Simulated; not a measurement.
# ReO5Sr2Zn, PBE: a self-consistent calculation at fixed positions

Program: an electronic-structure code (development build), plane waves with its own PAW datasets. The cell is a crystal's, with a point defect. It was generated, and needn't be a real material.

## Input

Lengths are in Å, energies in eV and positions fractional. Keys for the starting density, mixing and convergence are left out.

```yaml
crystal:
  lattice:
    - [-0.140667, 5.429755, 0.013668]
    - [5.786007, -0.140667, -0.15395]
    - [2.933132, 2.634737, -4.003762]
  atoms:
    - { symbol: Re, position: [0.48379, 0.490732, 0.024148] }
    - { symbol: O, position: [0.313341, 0.286951, 0.468075] }
    - { symbol: O, position: [0.737475, 0.710691, 0.549921] }
    - { symbol: O, position: [0.195241, 0.234094, 0.067068] }
    - { symbol: O, position: [0.26789, 0.801293, 0.923805] }
    - { symbol: O, position: [0.760717, 0.711916, 0.017827] }
    - { symbol: Sr, position: [0.721357, 0.264757, 0.499982] }
    - { symbol: Sr, position: [0.298652, 0.780887, 0.450553] }
    - { symbol: Zn, position: [0.032484, 0.039998, 0.99102] }
kpoints:
  mp_grid: { grid: [4, 4, 5], shift: [0.0, 0.0, 0.0] }
magnetization:
  spin_polarized: false
scf:
  occupations: { method: fermi_dirac }
  lower_state_search: "off"
hamiltonian:
  pseudopotentials: { kind: paw }
  xc: pbe
basis:
  ecutwfc: 420
```

## Result

- Free energy: -24115.1780 eV per cell, -2679.4642 eV per atom (its zero depends on the PAW datasets)
- Energy extrapolated to zero smearing: -24115.0901 eV per cell
- Valence electrons: 77
- k-points at the start of the run: 42
- Spin: not polarised

Electrons near each atom are the smooth valence density's integral over a sphere (radii in Å: Re 1.40, O 0.95, Sr 1.40, Zn 1.40). The spheres may overlap, only waves up to 11 Å⁻¹ are summed, and the values aren't ionic charges.

| Atom | Electrons |
|---|---|
| Re 1 | 14.67 |
| O 2 | 5.86 |
| O 3 | 5.73 |
| O 4 | 5.83 |
| O 5 | 5.66 |
| O 6 | 5.71 |
| Sr 7 | 8.15 |
| Sr 8 | 8.05 |
| Zn 9 | 12.14 |

Long-wave Fourier components of the smooth valence density, as its integral over the cell times exp(-iG·r), in electrons:

| h k l | d, Å | Re | Im |
|---|---|---|---|
| 0 1 1 | 4.779 | -3.42 | 4.69 |
| 0 1 0 | 4.537 | -2.25 | 1.70 |
| 1 0 0 | 4.471 | -5.36 | -7.36 |
| 1 0 1 | 4.458 | 2.30 | -5.79 |
| 1 -1 0 | 4.056 | 22.6 | -3.31 |
| 0 0 1 | 3.929 | 12.3 | -2.62 |
| 1 1 1 | 3.858 | 11.6 | -5.19 |
| 0 2 1 | 2.887 | 19.5 | -5.20 |
| 1 -1 -1 | 2.881 | 19.1 | 4.77 |
| 1 1 2 | 2.801 | 10.9 | 3.41 |
| 1 -1 1 | 2.767 | 20.1 | -1.43 |
| 2 0 1 | 2.712 | 17.7 | -6.32 |
| 1 1 0 | 2.707 | 10.5 | -7.09 |
| 1 -2 -1 | 2.509 | -5.18 | 4.49 |

This state isn't known to be the ground state.
